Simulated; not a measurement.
# Mn4Fe8Si4, PBE: a self-consistent calculation at fixed positions

Program: an electronic-structure code (development build), plane waves with its own PAW datasets. The cell is strained, with displaced atoms. It was generated, and needn't be a real material.

## Input

Lengths are in Å, energies in eV and positions fractional. Keys for the starting density, mixing and convergence are left out.

```yaml
crystal:
  lattice:
    - [-5.648935, -0.003075, 0.015252]
    - [-0.015252, -0.044197, 5.695447]
    - [2.819917, 5.667316, 2.7959]
  atoms:
    - { symbol: Mn, position: [0.998615, 0.00914, 0.002719] }
    - { symbol: Mn, position: [0.49446, 0.504286, 0.987655] }
    - { symbol: Mn, position: [0.751502, 0.758461, 0.499185] }
    - { symbol: Mn, position: [0.255461, 0.242981, 0.502492] }
    - { symbol: Fe, position: [0.865068, 0.134229, 0.253298] }
    - { symbol: Fe, position: [0.387431, 0.625362, 0.250587] }
    - { symbol: Fe, position: [0.619961, 0.87312, 0.748524] }
    - { symbol: Fe, position: [0.127954, 0.372842, 0.757761] }
    - { symbol: Fe, position: [0.620651, 0.376482, 0.756028] }
    - { symbol: Fe, position: [0.11436, 0.875155, 0.747984] }
    - { symbol: Fe, position: [0.870788, 0.628551, 0.244956] }
    - { symbol: Fe, position: [0.370574, 0.125369, 0.245528] }
    - { symbol: Si, position: [0.752478, 0.249447, 0.5068] }
    - { symbol: Si, position: [0.260909, 0.753403, 0.501242] }
    - { symbol: Si, position: [0.996648, 0.497035, 0.004107] }
    - { symbol: Si, position: [0.497748, 0.999029, 0.007707] }
kpoints:
  mp_grid: { grid: [4, 4, 3], shift: [0.5, 0.0, 0.5] }
magnetization:
  spin_polarized: false
scf:
  occupations: { method: fermi_dirac }
  lower_state_search: "off"
hamiltonian:
  pseudopotentials: { kind: paw }
  xc: pbe
basis:
  ecutwfc: 420
```

## Result

- Free energy: -53984.1516 eV per cell, -3374.0095 eV per atom (its zero depends on the PAW datasets)
- Energy extrapolated to zero smearing: -53983.4715 eV per cell
- Valence electrons: 204
- k-points at the start of the run: 24
- Spin: not polarised

Electrons near each atom are the smooth valence density's integral over a sphere (radii in Å: Mn 1.40, Fe 1.40, Si 1.40). The spheres may overlap, only waves up to 11 Å⁻¹ are summed, and the values aren't ionic charges.

| Atom | Electrons |
|---|---|
| Mn 1 | 14.94 |
| Mn 2 | 15.04 |
| Mn 3 | 14.98 |
| Mn 4 | 14.91 |
| Fe 5 | 16.19 |
| Fe 6 | 16.13 |
| Fe 7 | 16.20 |
| Fe 8 | 16.16 |
| Fe 9 | 16.20 |
| Fe 10 | 16.15 |
| Fe 11 | 16.10 |
| Fe 12 | 16.22 |
| Si 13 | 3.82 |
| Si 14 | 3.80 |
| Si 15 | 3.83 |
| Si 16 | 3.85 |

Long-wave Fourier components of the smooth valence density, as the integral over the cell of the density times exp(-iG·r), in electrons:

| h k l | d, Å | Re | Im |
|---|---|---|---|
| 0 0 1 | 5.687 | 1.41 | 0.86 |
| 0 1 0 | 5.124 | 0.88 | -0.71 |
| 1 0 -1 | 5.061 | -1.26 | -0.66 |
| 0 1 1 | 5.061 | -2.68 | -2.25 |
| 1 0 0 | 5.057 | -1.96 | 1.00 |
| 1 1 0 | 4.021 | -0.06 | -0.99 |
| 1 -1 -1 | 4.000 | 0.21 | -1.11 |
| 1 1 -1 | 3.302 | 39.1 | -1.72 |
| 1 -1 0 | 3.288 | 40.3 | 1.04 |
| 1 1 1 | 3.265 | 35.4 | -0.23 |
| 1 -1 -2 | 3.256 | 38.9 | -0.22 |
| 0 1 -1 | 3.179 | -2.02 | -0.30 |
| 1 0 -2 | 3.150 | 1.47 | 0.30 |
| 1 0 1 | 3.147 | 1.78 | -0.43 |

This state isn't known to be the ground state. Spin polarisation was switched off, and a magnetic state may lie much lower.
